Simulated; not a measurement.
# Na4MgPtSn2, LDA: a self-consistent calculation at fixed positions

Program: an electronic-structure code (development build), plane waves with its own PAW datasets. The cell is a crystal's, with a point defect. It was generated, and needn't be a real material.

## Input

Lengths are in Å, energies in eV and positions fractional. Keys for the starting density, mixing and convergence are left out.

```yaml
crystal:
  lattice:
    - [5.139149, -0.039431, 0.013664]
    - [-2.603723, 4.438532, -0.063734]
    - [0.027321, -0.131382, 10.390283]
  atoms:
    - { symbol: Na, position: [0.40507, 0.685721, 0.593504] }
    - { symbol: Na, position: [0.670798, 0.294033, 0.084733] }
    - { symbol: Na, position: [0.38391, 0.697262, 0.931645] }
    - { symbol: Na, position: [0.655005, 0.417355, 0.384113] }
    - { symbol: Mg, position: [0.997908, 0.985715, 0.248928] }
    - { symbol: Pt, position: [0.041115, 0.060985, 0.761692] }
    - { symbol: Sn, position: [0.280303, 0.601306, 0.265194] }
    - { symbol: Sn, position: [0.705514, 0.366406, 0.765949] }
kpoints:
  mp_grid: { grid: [4, 4, 2], shift: [0.5, 0.5, 0.5] }
magnetization:
  spin_polarized: false
scf:
  occupations: { method: fermi_dirac }
  lower_state_search: "off"
hamiltonian:
  pseudopotentials: { kind: paw }
  xc: lda
basis:
  ecutwfc: 420
```

## Result

- Free energy: -31772.2328 eV per cell, -3971.5291 eV per atom (its zero depends on the PAW datasets)
- Energy extrapolated to zero smearing: -31772.1605 eV per cell
- Valence electrons: 92
- k-points at the start of the run: 16
- Spin: not polarised

Electrons near each atom are the smooth valence density's integral over a sphere (radii in Å: Na 1.40, Mg 1.40, Pt 1.40, Sn 1.40). The spheres may overlap, only waves up to 11 Å⁻¹ are summed, and the values aren't ionic charges.

| Atom | Electrons |
|---|---|
| Na 1 | 8.22 |
| Na 2 | 8.25 |
| Na 3 | 8.23 |
| Na 4 | 8.34 |
| Mg 5 | 8.86 |
| Pt 6 | 16.71 |
| Sn 7 | 12.34 |
| Sn 8 | 12.13 |

Long-wave Fourier components of the smooth valence density, as its integral over the cell times exp(-iG·r), in electrons:

| h k l | d, Å | Re | Im |
|---|---|---|---|
| 0 0 1 | 10.388 | 3.05 | 5.88 |
| 0 0 2 | 5.194 | -33.3 | 6.20 |
| 1 -1 0 | 4.472 | 2.92 | 3.52 |
| 0 1 0 | 4.417 | -8.42 | -3.01 |
| 1 0 0 | 4.413 | -2.68 | -0.36 |
| 1 -1 1 | 4.133 | -4.33 | 4.59 |
| 0 1 -1 | 4.103 | -2.38 | -13.4 |
| 1 -1 -1 | 4.082 | -6.54 | -5.41 |
| 1 0 -1 | 4.074 | 5.48 | -1.53 |
| 1 0 1 | 4.049 | -3.34 | 4.90 |
| 0 1 1 | 4.028 | 10.9 | 4.44 |
| 0 0 3 | 3.462 | 4.23 | -3.25 |
| 1 -1 2 | 3.418 | -11.6 | 6.26 |
| 0 1 -2 | 3.408 | -9.04 | 12.8 |

This state isn't known to be the ground state.
